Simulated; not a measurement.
# ZrCl6Cs2, r2SCAN: a self-consistent calculation at fixed positions

Program: an electronic-structure code (development build), plane waves with its own PAW datasets. The cell is a known structure type with other elements put in, then strained and with its atoms displaced. It was generated, and needn't be a real material.

## Input

Lengths are in Å, energies in eV and positions fractional. Keys for the starting density, mixing and convergence are left out.

```yaml
crystal:
  lattice:
    - [7.389081, -0.083458, -0.110296]
    - [-3.766817, 6.84422, 0.001255]
    - [-0.087466, -0.049349, 5.923114]
  atoms:
    - { symbol: Zr, position: [0.016827, 0.039454, 0.990575] }
    - { symbol: Cl, position: [0.204265, 0.839205, 0.284625] }
    - { symbol: Cl, position: [0.21891, 0.367725, 0.234198] }
    - { symbol: Cl, position: [0.608866, 0.814805, 0.246844] }
    - { symbol: Cl, position: [0.864847, 0.219924, 0.759547] }
    - { symbol: Cl, position: [0.334975, 0.170538, 0.775726] }
    - { symbol: Cl, position: [0.77465, 0.643143, 0.741621] }
    - { symbol: Cs, position: [0.374811, 0.70009, 0.766349] }
    - { symbol: Cs, position: [0.671022, 0.370017, 0.244532] }
kpoints:
  mp_grid: { grid: [3, 3, 3], shift: [0.0, 0.0, 0.0] }
magnetization:
  spin_polarized: false
scf:
  occupations: { method: fermi_dirac }
  lower_state_search: "off"
hamiltonian:
  pseudopotentials: { kind: paw }
  xc: r2scan
basis:
  ecutwfc: 500
```

## Result

- Free energy: -22085.5713 eV per cell, -2453.9524 eV per atom (its zero depends on the PAW datasets)
- Energy extrapolated to zero smearing: -22085.5711 eV per cell
- Valence electrons: 72
- k-points at the start of the run: 14
- Spin: not polarised

Electrons near each atom are the smooth valence density's integral over a sphere (radii in Å: Zr 1.40, Cl 1.28, Cs 1.40). The spheres may overlap, only waves up to 11 Å⁻¹ are summed, and the values aren't ionic charges.

| Atom | Electrons |
|---|---|
| Zr 1 | 9.47 |
| Cl 2 | 6.15 |
| Cl 3 | 6.18 |
| Cl 4 | 6.17 |
| Cl 5 | 6.18 |
| Cl 6 | 6.21 |
| Cl 7 | 6.17 |
| Cs 8 | 6.70 |
| Cs 9 | 6.68 |

Long-wave Fourier components of the smooth valence density, as the integral over the cell of the density times exp(-iG·r), in electrons:

| h k l | d, Å | Re | Im |
|---|---|---|---|
| 0 1 0 | 6.801 | 4.43 | -0.90 |
| 1 -1 0 | 6.552 | 9.10 | 2.25 |
| 1 0 0 | 6.430 | 1.57 | -2.45 |
| 0 0 1 | 5.920 | 10.6 | 0.46 |
| 0 1 -1 | 4.503 | 5.01 | -5.41 |
| 1 -1 -1 | 4.434 | 8.85 | 0.91 |
| 1 0 -1 | 4.431 | 9.68 | -3.77 |
| 0 1 1 | 4.429 | 9.10 | -2.90 |
| 1 -1 1 | 4.353 | 8.31 | 4.14 |
| 1 0 1 | 4.284 | 3.65 | 1.30 |
| 1 -2 0 | 3.903 | 6.25 | 4.07 |
| 1 1 0 | 3.826 | 6.41 | -11.2 |
| 2 -1 0 | 3.693 | 6.10 | -0.16 |
| 0 2 0 | 3.400 | -9.71 | 0.18 |

This state isn't known to be the ground state.
